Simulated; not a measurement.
# Ti2O4, HSE06: a self-consistent calculation at fixed positions

Program: an electronic-structure code (development build), plane waves with its own PAW datasets. The cell matches entry 1530151 of the Crystallography Open Database, at 1.000 times its volume per atom.

## Input

Lengths are in Å, energies in eV and positions fractional. Keys for the starting density, mixing and convergence are left out.

```yaml
crystal:
  lattice:
    - [-1.89, 1.89, 4.755]
    - [1.89, -1.89, 4.755]
    - [1.89, 1.89, -4.755]
  atoms:
    - { symbol: Ti, position: [0.0, 0.0, 0.0], spin: 1.0 }
    - { symbol: Ti, position: [0.75, 0.25, 0.5], spin: 1.0 }
    - { symbol: O, position: [0.1775, 0.1775, 0.0] }
    - { symbol: O, position: [0.9275, 0.4275, 0.5] }
    - { symbol: O, position: [0.5725, 0.0725, 0.5] }
    - { symbol: O, position: [0.8225, 0.8225, 0.0] }
kpoints:
  mp_grid: { grid: [5, 5, 7], shift: [0, 0, 0] }
magnetization:
  spin_polarized: true
scf:
  occupations: { method: fermi_dirac }
hamiltonian:
  pseudopotentials: { kind: paw }
  xc: hse06
total_charge: 2
basis:
  ecutwfc: 420
```

## Result

- Free energy: -7284.6344 eV per cell, -1214.1057 eV per atom (its zero depends on the PAW datasets)
- Energy extrapolated to zero smearing: -7284.6171 eV per cell
- Valence electrons: 46
- k-points at the start of the run: 54
- Spin: collinear
- Total spin moment of the cell: about -2.0 μB

Electrons near each atom are the smooth valence density's integral over a sphere (radii in Å: Ti 1.40, O 0.95). The spheres may overlap, only waves up to 11 Å⁻¹ are summed, and the values aren't ionic charges. The spin moments are the program's own, from other spheres that don't overlap.

| Atom | Electrons | Spin moment, μB |
|---|---|---|
| Ti 1 | 12.55 | 0.05 |
| Ti 2 | 12.55 | 0.05 |
| O 3 | 5.72 | -0.46 |
| O 4 | 5.72 | -0.46 |
| O 5 | 5.72 | -0.46 |
| O 6 | 5.72 | -0.46 |

Long-wave Fourier components of the smooth valence density, as its integral over the cell times exp(-iG·r), in electrons:

| h k l | d, Å | Re | Im |
|---|---|---|---|
| 1 0 -1 | 3.513 | 12.0 | -12.0 |
| 0 1 0 | 3.513 | 12.0 | -12.0 |
| 0 1 -1 | 3.513 | 12.0 | 12.0 |
| 1 0 0 | 3.513 | 12.0 | 12.0 |
| 2 1 -2 | 2.429 | -1.58 | -1.58 |
| 1 2 -2 | 2.429 | -1.58 | 1.58 |
| 1 2 -1 | 2.429 | -1.58 | -1.58 |
| 2 1 -1 | 2.429 | -1.58 | 1.58 |
| 2 2 -2 | 2.377 | 7.49 | 0.00 |
| 2 0 -1 | 2.330 | 2.60 | 0.00 |
| 0 2 -1 | 2.330 | 2.60 | 0.00 |
| 1 1 0 | 2.330 | 2.60 | 0.00 |
| 1 1 -2 | 2.330 | 2.60 | 0.00 |
| 1 -1 1 | 1.890 | 20.1 | 0.00 |

This state isn't known to be the ground state. A hybrid can settle in a wrong state on a partly filled d or f shell, so these values are doubtful.
